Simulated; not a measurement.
# TiMn3N, a composed functional: a self-consistent calculation at fixed positions

Program: an electronic-structure code (development build), plane waves with its own PAW datasets. The cell is a known structure type with other elements put in, at an estimated volume. It was generated, and needn't be a real material.

## Input

Lengths are in Å, energies in eV and positions fractional. Keys for the starting density, mixing and convergence are left out.

```yaml
crystal:
  lattice:
    - [3.996567, 0.0, 0.0]
    - [0.0, 3.996567, 0.0]
    - [0.0, 0.0, 3.996567]
  atoms:
    - { symbol: Ti, position: [0.0, 0.0, 0.0], spin: 1.0 }
    - { symbol: Mn, position: [0.0, 0.5, 0.5], spin: 4.5 }
    - { symbol: Mn, position: [0.5, 0.0, 0.5], spin: 4.5 }
    - { symbol: Mn, position: [0.5, 0.5, 0.0], spin: 4.5 }
    - { symbol: "N", position: [0.5, 0.5, 0.5] }
kpoints:
  mp_grid: { grid: [3, 3, 3], shift: [0, 0, 0] }
magnetization:
  spin_polarized: true
scf:
  occupations: { method: cold, width: 0.0101 }
hamiltonian:
  pseudopotentials: { kind: paw }
  xc:
    exchange: pbe
    correlation: pbe
    exx: [{ coeff: 0.298, omega: 1.067 }, { coeff: 0.078 }]
basis:
  ecutwfc: 420
```

## Result

The hybrid ran on the mesh above. Its free energy and density were then corrected to a 5×5×5 mesh, by adding the change that a PBE run showed between the two meshes.

- Free energy: -14578.6618 eV per cell, -2915.7324 eV per atom (its zero depends on the PAW datasets)
- Valence electrons: 62
- Spin: collinear
- Total spin moment of the cell: about 7.9 μB

Electrons near each atom are the smooth valence density's integral over a sphere (radii in Å: Ti 1.40, Mn 1.40, N 1.02). The spheres may overlap, only waves up to 11 Å⁻¹ are summed, and the values aren't ionic charges. The spin moments are the program's own, from other spheres that don't overlap.

| Atom | Electrons | Spin moment, μB |
|---|---|---|
| Ti 1 | 10.92 | -1.71 |
| Mn 2 | 14.76 | 3.17 |
| Mn 3 | 14.76 | 3.17 |
| Mn 4 | 14.76 | 3.17 |
| N 5 | 5.11 | -0.12 |

Long-wave Fourier components of the smooth valence density, as its integral over the cell times exp(-iG·r), in electrons:

| h k l | d, Å | Re | Im |
|---|---|---|---|
| 0 0 1 | 3.997 | -7.09 | 0.00 |
| 0 1 0 | 3.997 | -7.09 | 0.00 |
| 1 0 0 | 3.997 | -7.10 | 0.00 |
| 0 1 1 | 2.826 | 0.09 | 0.00 |
| 0 1 -1 | 2.826 | 0.09 | 0.00 |
| 1 0 1 | 2.826 | 0.09 | 0.00 |
| 1 0 -1 | 2.826 | 0.09 | 0.00 |
| 1 1 0 | 2.826 | 0.09 | 0.00 |
| 1 -1 0 | 2.826 | 0.09 | 0.00 |
| 1 1 1 | 2.307 | 28.8 | 0.00 |
| 1 1 -1 | 2.307 | 28.8 | 0.00 |
| 1 -1 1 | 2.307 | 28.8 | 0.00 |
| 1 -1 -1 | 2.307 | 28.8 | 0.00 |
| 0 0 2 | 1.998 | 29.4 | 0.00 |

This state isn't known to be the ground state.
